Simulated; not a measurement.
# Ti2F6, r2SCAN with spin-orbit coupling: a self-consistent calculation at fixed positions

Program: an electronic-structure code (development build), plane waves with its own PAW datasets. The cell is a known structure type with other elements put in, then strained and with its atoms displaced. It was generated, and needn't be a real material.

## Input

Lengths are in Å, energies in eV and positions fractional. Keys for the starting density, mixing and convergence are left out.

```yaml
crystal:
  lattice:
    - [-0.028707, -2.790642, 4.358212]
    - [2.274498, -1.42562, -4.246033]
    - [3.281522, 1.544849, 4.289406]
  atoms:
    - { symbol: Ti, position: [0.996667, 0.986912, 0.999008], spin: 1, spin_axis: [0.58418, 0.27502, 0.76361] }
    - { symbol: Ti, position: [0.502912, 0.504639, 0.49869], spin: -1, spin_axis: [0.58418, 0.27502, 0.76361] }
    - { symbol: F, position: [0.402483, 0.899675, 0.75656] }
    - { symbol: F, position: [0.105738, 0.251958, 0.747649] }
    - { symbol: F, position: [0.755498, 0.595327, 0.739505] }
    - { symbol: F, position: [0.590798, 0.101142, 0.253674] }
    - { symbol: F, position: [0.899785, 0.75731, 0.258107] }
    - { symbol: F, position: [0.258628, 0.404513, 0.251321] }
kpoints:
  mp_grid: { grid: [5, 5, 4], shift: [0.0, 0.0, 0.5] }
magnetization:
  noncollinear: true
  spin_orbit: true
scf:
  occupations: { method: cold, width: 0.0173 }
hamiltonian:
  pseudopotentials: { kind: paw_fr }
  xc: r2scan
basis:
  ecutwfc: 500
```

## Result

- Free energy: -9876.8177 eV per cell, -1234.6022 eV per atom (its zero depends on the PAW datasets)
- Energy extrapolated to zero smearing: -9876.8177 eV per cell
- Valence electrons: 66
- k-points at the start of the run: 100
- Spin: spinor wavefunctions
- Total spin moment of the cell: about (0.0, 0.0, 0.0) μB

Electrons near each atom are the smooth valence density's integral over a sphere (radii in Å: Ti 1.40, F 0.96). The spheres may overlap, only waves up to 11 Å⁻¹ are summed, and the values aren't ionic charges. The spin moments are the program's own, under a smooth weight round each atom that overlaps its neighbours', so an atom can show some of a neighbour's spin and they needn't add up to the total.

| Atom | Electrons | Spin moment (x, y, z), μB |
|---|---|---|
| Ti 1 | 11.09 | 0.46, 0.22, 0.60 |
| Ti 2 | 11.42 | -0.46, -0.22, -0.60 |
| F 3 | 6.75 | 0.00, 0.00, 0.00 |
| F 4 | 6.77 | 0.01, 0.01, 0.01 |
| F 5 | 6.75 | -0.02, -0.01, -0.02 |
| F 6 | 6.74 | -0.01, 0.00, -0.01 |
| F 7 | 6.79 | 0.01, 0.01, 0.02 |
| F 8 | 6.75 | -0.02, -0.01, -0.03 |

Long-wave Fourier components of the smooth valence density, as the integral over the cell of the density times exp(-iG·r), in electrons:

| h k l | d, Å | Re | Im |
|---|---|---|---|
| 0 0 1 | 4.731 | -0.81 | -0.03 |
| 1 -1 1 | 4.295 | -0.73 | -0.73 |
| 1 0 0 | 4.061 | -0.65 | -0.07 |
| 0 1 0 | 4.021 | -0.03 | 0.89 |
| 1 -1 0 | 3.797 | 18.7 | -0.92 |
| 1 0 1 | 3.721 | 17.9 | 0.03 |
| 0 1 -1 | 3.540 | 18.2 | 0.45 |
| 1 -1 2 | 2.791 | 11.5 | -0.52 |
| 0 1 1 | 2.740 | 12.1 | 0.02 |
| 1 0 -1 | 2.688 | 11.1 | -1.16 |
| 2 -1 1 | 2.583 | -1.47 | 0.16 |
| 1 -2 1 | 2.501 | -3.01 | -0.60 |
| 1 0 2 | 2.404 | 0.99 | 0.30 |
| 1 -1 -1 | 2.398 | -0.44 | 0.40 |

A later search on this cell and these settings reached a state 5.3 meV per atom lower, so the state above isn't the ground state.
